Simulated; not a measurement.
# S3MnGa2, a composed functional: a self-consistent calculation at fixed positions

Program: an electronic-structure code (development build), plane waves with its own PAW datasets. The cell is a crystal's, with a point defect. It was generated, and needn't be a real material.

## Input

Lengths are in Å, energies in eV and positions fractional. Keys for the starting density, mixing and convergence are left out.

```yaml
crystal:
  lattice:
    - [-0.105454, 5.386966, -0.0011]
    - [5.335846, -0.105454, 0.097106]
    - [2.523154, 2.641798, -5.042959]
  atoms:
    - { symbol: S, position: [0.397052, 0.355499, 0.779777] }
    - { symbol: S, position: [0.662115, 0.148422, 0.239132] }
    - { symbol: S, position: [0.841059, 0.861041, 0.776576] }
    - { symbol: Mn, position: [0.253114, 0.758801, 0.496428], spin: 4.5 }
    - { symbol: Ga, position: [0.746846, 0.247846, 0.496932] }
    - { symbol: Ga, position: [0.002052, 0.00919, 0.990903] }
kpoints:
  mp_grid: { grid: [4, 4, 4], shift: [0, 0, 0] }
magnetization:
  spin_polarized: true
scf:
  occupations: { method: fermi_dirac }
hamiltonian:
  pseudopotentials: { kind: paw }
  xc: { preset: r2scan0, exx: 0.342 }
basis:
  ecutwfc: 500
```

## Result

- Free energy: -14199.1997 eV per cell, -2366.5333 eV per atom (its zero depends on the PAW datasets)
- Energy extrapolated to zero smearing: -14199.1997 eV per cell
- Valence electrons: 59
- k-points at the start of the run: 36
- Spin: collinear
- Total spin moment of the cell: about 5.0 μB

Electrons near each atom are the smooth valence density's integral over a sphere (radii in Å: S 1.32, Mn 1.40, Ga 1.40). The spheres may overlap, only waves up to 11 Å⁻¹ are summed, and the values aren't ionic charges. The spin moments are the program's own, from other spheres that don't overlap.

| Atom | Electrons | Spin moment, μB |
|---|---|---|
| S 1 | 5.42 | 0.02 |
| S 2 | 5.64 | 0.01 |
| S 3 | 5.46 | -0.01 |
| Mn 4 | 13.78 | 4.46 |
| Ga 5 | 12.31 | -0.06 |
| Ga 6 | 12.25 | 0.07 |

Long-wave Fourier components of the smooth valence density, as its integral over the cell times exp(-iG·r), in electrons:

| h k l | d, Å | Re | Im |
|---|---|---|---|
| 0 0 1 | 5.088 | -10.8 | 4.48 |
| 0 1 0 | 4.794 | 14.3 | -2.63 |
| 1 0 0 | 4.760 | 7.06 | 3.02 |
| 1 0 1 | 4.758 | 13.5 | 3.57 |
| 0 1 1 | 4.653 | 6.80 | -4.29 |
| 1 -1 0 | 3.865 | -8.00 | -0.28 |
| 1 1 1 | 3.716 | -14.8 | -0.79 |
| 1 -1 1 | 3.117 | 30.2 | 10.1 |
| 1 -1 -1 | 3.040 | 28.7 | -8.22 |
| 1 1 0 | 3.038 | 28.6 | 6.81 |
| 1 1 2 | 2.965 | 26.5 | -7.12 |
| 0 1 -1 | 2.910 | 10.0 | -0.99 |
| 1 0 -1 | 2.871 | 7.31 | 0.12 |
| 1 0 2 | 2.869 | 10.2 | -3.12 |

This state isn't known to be the ground state.
